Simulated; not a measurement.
# Pt2Sn2, PBE with spin-orbit coupling: a self-consistent calculation at fixed positions

Program: an electronic-structure code (development build), plane waves with its own PAW datasets. The cell is a known structure type with other elements put in, at an estimated volume, with no exact symmetry. It was generated, and needn't be a real material.

## Input

Lengths are in Å, energies in eV and positions fractional. Keys for the starting density, mixing and convergence are left out.

```yaml
crystal:
  lattice:
    - [4.22898008, -0.03105987, 0.10696655]
    - [-2.14138796, 3.59115167, 0.06105518]
    - [0.14189063, 0.17543908, 5.3470692]
  atoms:
    - { symbol: Pt, position: [0.135095, 0.08691, 0.014423] }
    - { symbol: Pt, position: [0.959428, 0.006524, 0.536965] }
    - { symbol: Sn, position: [0.469829, 0.684676, 0.270609] }
    - { symbol: Sn, position: [0.665062, 0.295562, 0.789915] }
kpoints:
  mp_grid: { grid: [5, 5, 4], shift: [0.0, 0.0, 0.0] }
magnetization:
  noncollinear: true
  spin_orbit: true
scf:
  occupations: { method: methfessel_paxton, width: 0.1905 }
hamiltonian:
  pseudopotentials: { kind: paw_fr }
  xc: pbe
basis:
  ecutwfc: 420
```

## Result

- Free energy: -37167.5921 eV per cell, -9291.8980 eV per atom (its zero depends on the PAW datasets)
- Energy extrapolated to zero smearing: -37167.5917 eV per cell
- Valence electrons: 64
- k-points at the start of the run: 51
- Spin: spinor wavefunctions, with every site's spin moment under 0.01 μB

Electrons near each atom are the smooth valence density's integral over a sphere (radii in Å: Pt 1.40, Sn 1.40). The spheres may overlap, only waves up to 11 Å⁻¹ are summed, and the values aren't ionic charges.

| Atom | Electrons |
|---|---|
| Pt 1 | 17.42 |
| Pt 2 | 17.25 |
| Sn 3 | 12.49 |
| Sn 4 | 12.73 |

Long-wave Fourier components of the smooth valence density, as its integral over the cell times exp(-iG·r), in electrons:

| h k l | d, Å | Re | Im |
|---|---|---|---|
| 0 0 1 | 5.333 | 1.70 | 1.88 |
| 1 -1 0 | 3.664 | 19.9 | 2.26 |
| 1 0 0 | 3.608 | 6.49 | 0.02 |
| 0 1 0 | 3.570 | 16.8 | -7.41 |
| 1 0 1 | 3.103 | -13.1 | -3.44 |
| 0 1 1 | 3.060 | 13.2 | -5.58 |
| 1 -1 1 | 3.037 | 11.3 | -14.7 |
| 1 -1 -1 | 3.003 | -13.9 | -3.23 |
| 1 0 -1 | 2.886 | 6.30 | -14.1 |
| 0 1 -1 | 2.881 | -15.4 | -10.4 |
| 0 0 2 | 2.667 | 4.64 | -0.64 |
| 1 0 2 | 2.229 | 17.5 | -14.5 |
| 0 1 2 | 2.207 | 17.3 | -10.2 |
| 1 -1 2 | 2.168 | 16.5 | -7.88 |

This state isn't known to be the ground state.
